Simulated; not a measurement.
# Rh4Lu2, PBE: a self-consistent calculation at fixed positions

Program: an electronic-structure code (development build), plane waves with its own PAW datasets. The cell is a slab in vacuum. It was generated, and needn't be a real material.

## Input

Lengths are in Å, energies in eV and positions fractional. Keys for the starting density, mixing and convergence are left out.

```yaml
crystal:
  lattice:
    - [5.20378, 0.0, 0.0]
    - [2.676749, 4.504065, 0.0]
    - [0.0, 0.0, 19.63314794]
  atoms:
    - { symbol: Rh, position: [0.698552, 0.673282, 0.43294127] }
    - { symbol: Rh, position: [0.876917, 0.868717, 0.54941521] }
    - { symbol: Rh, position: [0.699623, 0.180019, 0.43534813] }
    - { symbol: Rh, position: [0.200828, 0.720894, 0.43308584] }
    - { symbol: Lu, position: [0.190255, 0.168484, 0.51397814] }
    - { symbol: Lu, position: [0.54777, 0.543385, 0.56705873] }
kpoints:
  mp_grid: { grid: [4, 4, 1], shift: [0.0, 0.0, 0.0] }
magnetization:
  spin_polarized: false
scf:
  occupations: { method: gaussian, width: 0.1529 }
  lower_state_search: "off"
hamiltonian:
  pseudopotentials: { kind: paw }
  xc: pbe
efield:
  axis: 3
  dipole_correction: true
  amplitude: -0.029
basis:
  ecutwfc: 420
```

## Result

- Free energy: -55074.3613 eV per cell, -9179.0602 eV per atom (its zero depends on the PAW datasets)
- Energy extrapolated to zero smearing: -55074.3072 eV per cell
- Valence electrons: 118
- k-points at the start of the run: 10
- Spin: not polarised

Electrons near each atom are the smooth valence density's integral over a sphere (radii in Å: Rh 1.40, Lu 1.40). The spheres may overlap, only waves up to 11 Å⁻¹ are summed, and the values aren't ionic charges.

| Atom | Electrons |
|---|---|
| Rh 1 | 16.23 |
| Rh 2 | 16.16 |
| Rh 3 | 16.26 |
| Rh 4 | 16.27 |
| Lu 5 | 22.92 |
| Lu 6 | 22.86 |

Long-wave Fourier components of the smooth valence density, as the integral over the cell of the density times exp(-iG·r), in electrons:

| h k l | d, Å | Re | Im |
|---|---|---|---|
| 0 0 1 | 19.633 | -109 | -2.99 |
| 0 0 2 | 9.817 | 85.3 | 4.53 |
| 0 0 3 | 6.544 | -52.6 | -3.69 |
| 0 0 4 | 4.908 | 18.4 | 0.43 |
| 1 1 0 | 4.538 | 16.4 | -7.39 |
| 0 1 0 | 4.504 | -3.24 | 10.8 |
| 1 0 0 | 4.473 | -6.56 | 9.37 |
| 1 1 1 | 4.422 | -9.91 | 8.29 |
| 1 1 -1 | 4.422 | -17.8 | 6.69 |
| 0 1 1 | 4.390 | 3.49 | -11.5 |
| 0 1 -1 | 4.390 | 0.04 | -5.67 |
| 1 0 1 | 4.362 | 6.35 | -9.80 |
| 1 0 -1 | 4.362 | 3.69 | -4.83 |
| 1 1 2 | 4.119 | -0.22 | -9.04 |

This state isn't known to be the ground state.
